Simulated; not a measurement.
# TaCuN2, PBE0: a self-consistent calculation at fixed positions

Program: an electronic-structure code (development build), plane waves with its own PAW datasets. The cell is strained, with displaced atoms. It was generated, and needn't be a real material.

## Input

Lengths are in Å, energies in eV and positions fractional. Keys for the starting density, mixing and convergence are left out.

```yaml
crystal:
  lattice:
    - [3.210681, -0.053405, -0.019588]
    - [-1.651591, 2.834447, 0.043015]
    - [-0.005474, -1.800724, 5.729338]
  atoms:
    - { symbol: Ta, position: [0.447647, 0.96424, 0.503852] }
    - { symbol: Cu, position: [0.051995, 0.066352, 0.024568], spin: 1.0 }
    - { symbol: "N", position: [0.153753, 0.27278, 0.345372] }
    - { symbol: "N", position: [0.792599, 0.66632, 0.640314] }
kpoints:
  mp_grid: { grid: [4, 4, 2], shift: [0, 0, 0] }
magnetization:
  spin_polarized: true
scf:
  occupations: { method: fermi_dirac }
hamiltonian:
  pseudopotentials: { kind: paw }
  xc: pbe0
basis:
  ecutwfc: 420
```

## Result

The hybrid ran on the mesh above. Its free energy and density were then corrected to a 7×7×3 mesh, by adding the change that a PBE run showed between the two meshes.

- Free energy: -17323.0057 eV per cell, -4330.7514 eV per atom (its zero depends on the PAW datasets)
- Valence electrons: 42
- k-points at the start of the run: 20
- Spin: collinear, with every site's spin moment under 0.01 μB

Electrons near each atom are the smooth valence density's integral over a sphere (radii in Å: Ta 1.40, Cu 1.40, N 1.02). The spheres may overlap, only waves up to 11 Å⁻¹ are summed, and the values aren't ionic charges.

| Atom | Electrons |
|---|---|
| Ta 1 | 11.91 |
| Cu 2 | 18.59 |
| N 3 | 5.22 |
| N 4 | 5.18 |

Long-wave Fourier components of the smooth valence density, as its integral over the cell times exp(-iG·r), in electrons:

| h k l | d, Å | Re | Im |
|---|---|---|---|
| 0 0 1 | 5.750 | 1.41 | -2.71 |
| 0 0 2 | 2.875 | 17.9 | -4.86 |
| 1 -1 0 | 2.799 | 13.0 | 0.55 |
| 0 1 -1 | 2.759 | 14.1 | -4.13 |
| 1 0 0 | 2.714 | 10.5 | -5.85 |
| 0 1 0 | 2.687 | 16.0 | -4.75 |
| 1 -1 1 | 2.668 | 20.1 | -0.42 |
| 1 0 -1 | 2.616 | 21.4 | -0.09 |
| 1 -1 -1 | 2.389 | 11.8 | 4.14 |
| 0 1 -2 | 2.327 | 12.7 | -0.56 |
| 1 0 1 | 2.319 | 10.5 | -5.63 |
| 0 1 1 | 2.203 | 3.65 | -8.15 |
| 1 -1 2 | 2.163 | 3.58 | -3.16 |
| 1 0 -2 | 2.147 | 3.61 | -2.05 |

This state isn't known to be the ground state.
